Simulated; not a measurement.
# Ba2Sb2Li2, a composed functional: a self-consistent calculation at fixed positions

Program: an electronic-structure code (development build), plane waves with its own PAW datasets. The cell is strained, with displaced atoms. It was generated, and needn't be a real material.

## Input

Lengths are in Å, energies in eV and positions fractional. Keys for the starting density, mixing and convergence are left out.

```yaml
crystal:
  lattice:
    - [5.037996, 0.035437, -0.002558]
    - [-2.488309, 4.321516, 0.008016]
    - [-0.004707, 0.014315, 8.97657]
  atoms:
    - { symbol: Ba, position: [0.033024, 0.042319, 0.017155] }
    - { symbol: Ba, position: [0.977262, 0.010705, 0.483364] }
    - { symbol: Sb, position: [0.665924, 0.310901, 0.298791] }
    - { symbol: Sb, position: [0.336815, 0.690389, 0.703598] }
    - { symbol: Li, position: [0.290937, 0.693231, 0.261522] }
    - { symbol: Li, position: [0.59502, 0.276801, 0.712698] }
kpoints:
  mp_grid: { grid: [3, 3, 1], shift: [0, 0, 0] }
magnetization:
  spin_polarized: false
scf:
  occupations: { method: fermi_dirac, width: 0.0628 }
hamiltonian:
  pseudopotentials: { kind: paw }
  xc:
    exchange: pbe
    correlation: pbe
    exx: { coeff: 0.419, omega: 0.205 }
basis:
  ecutwfc: 420
```

## Result

The hybrid ran on the mesh above. Its free energy and density were then corrected to a 4×4×2 mesh, by adding the change that a PBE run showed between the two meshes.

- Free energy: -25314.0378 eV per cell, -4219.0063 eV per atom (its zero depends on the PAW datasets)
- Valence electrons: 56
- k-points at the start of the run: 5
- Spin: not polarised

Electrons near each atom are the smooth valence density's integral over a sphere (radii in Å: Ba 1.40, Sb 1.40, Li 1.40). The spheres may overlap, only waves up to 11 Å⁻¹ are summed, and the values aren't ionic charges.

| Atom | Electrons |
|---|---|
| Ba 1 | 7.28 |
| Ba 2 | 7.40 |
| Sb 3 | 13.23 |
| Sb 4 | 13.16 |
| Li 5 | 2.62 |
| Li 6 | 2.64 |

Long-wave Fourier components of the smooth valence density, as the integral over the cell of the density times exp(-iG·r), in electrons:

| h k l | d, Å | Re | Im |
|---|---|---|---|
| 0 0 1 | 8.976 | -9.27 | -1.76 |
| 0 0 2 | 4.488 | -12.4 | -0.42 |
| 1 0 0 | 4.384 | -3.09 | -1.11 |
| 0 1 0 | 4.339 | 1.38 | -1.92 |
| 1 -1 0 | 4.330 | -5.67 | 0.84 |
| 1 0 1 | 3.940 | 18.3 | -4.42 |
| 1 0 -1 | 3.938 | -11.2 | 0.35 |
| 0 1 1 | 3.911 | -13.3 | -1.08 |
| 1 -1 -1 | 3.904 | 17.5 | -0.15 |
| 0 1 -1 | 3.902 | 17.8 | 0.09 |
| 1 -1 1 | 3.896 | -8.98 | -0.43 |
| 1 0 2 | 3.137 | 8.35 | 1.26 |
| 1 0 -2 | 3.135 | 25.1 | 0.05 |
| 0 1 2 | 3.124 | 21.9 | -1.48 |

This state isn't known to be the ground state.
